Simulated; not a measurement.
# Ti2Sn2Tb2, a composed functional: a self-consistent calculation at fixed positions

Program: an electronic-structure code (development build), plane waves with its own PAW datasets. The cell is a known structure type with other elements put in, at an estimated volume. It was generated, and needn't be a real material.

## Input

Lengths are in Å, energies in eV and positions fractional. Keys for the starting density, mixing and convergence are left out.

```yaml
crystal:
  lattice:
    - [4.19654513, 0.0, 0.0]
    - [0.0, 4.19654513, 0.0]
    - [0.0, 0.0, 7.89834954]
  atoms:
    - { symbol: Ti, position: [0.75, 0.25, 0.0] }
    - { symbol: Ti, position: [0.25, 0.75, 0.0] }
    - { symbol: Sn, position: [0.25, 0.25, 0.2324] }
    - { symbol: Sn, position: [0.75, 0.75, 0.7676] }
    - { symbol: Tb, position: [0.25, 0.25, 0.6519] }
    - { symbol: Tb, position: [0.75, 0.75, 0.3481] }
kpoints:
  mp_grid: { grid: [4, 4, 3], shift: [0.5, 0.5, 0.5] }
magnetization:
  spin_polarized: false
scf:
  occupations: { method: fermi_dirac }
  lower_state_search: "off"
hamiltonian:
  pseudopotentials: { kind: paw }
  xc: { exchange: pbe, correlation: lda }
basis:
  ecutwfc: 420
```

## Result

- Free energy: -37237.2765 eV per cell, -6206.2127 eV per atom (its zero depends on the PAW datasets)
- Energy extrapolated to zero smearing: -37236.5818 eV per cell
- Valence electrons: 90
- k-points at the start of the run: 6
- Spin: not polarised

Electrons near each atom are the smooth valence density's integral over a sphere (radii in Å: Ti 1.40, Sn 1.40, Tb 1.40). The spheres may overlap, only waves up to 11 Å⁻¹ are summed, and the values aren't ionic charges.

| Atom | Electrons |
|---|---|
| Ti 1 | 10.91 |
| Ti 2 | 10.91 |
| Sn 3 | 12.66 |
| Sn 4 | 12.66 |
| Tb 5 | 16.94 |
| Tb 6 | 16.94 |

Long-wave Fourier components of the smooth valence density, as its integral over the cell times exp(-iG·r), in electrons:

| h k l | d, Å | Re | Im |
|---|---|---|---|
| 0 0 1 | 7.898 | 4.86 | 0.00 |
| 0 0 2 | 3.949 | -11.4 | 0.00 |
| 0 1 1 | 3.706 | 2.70 | 0.00 |
| 0 1 -1 | 3.706 | -2.70 | 0.00 |
| 1 0 1 | 3.706 | 2.70 | 0.00 |
| 1 0 -1 | 3.706 | -2.70 | 0.00 |
| 1 1 0 | 2.967 | -25.1 | 0.00 |
| 1 -1 0 | 2.967 | 25.1 | 0.00 |
| 0 1 2 | 2.876 | -24.7 | 0.00 |
| 0 1 -2 | 2.876 | 24.7 | 0.00 |
| 1 0 2 | 2.876 | -24.7 | 0.00 |
| 1 0 -2 | 2.876 | 24.7 | 0.00 |
| 1 1 1 | 2.778 | 24.8 | 0.00 |
| 1 1 -1 | 2.778 | 24.8 | 0.00 |

A later search on this cell and these settings reached a state 19 meV per atom lower, so the state above isn't the ground state.
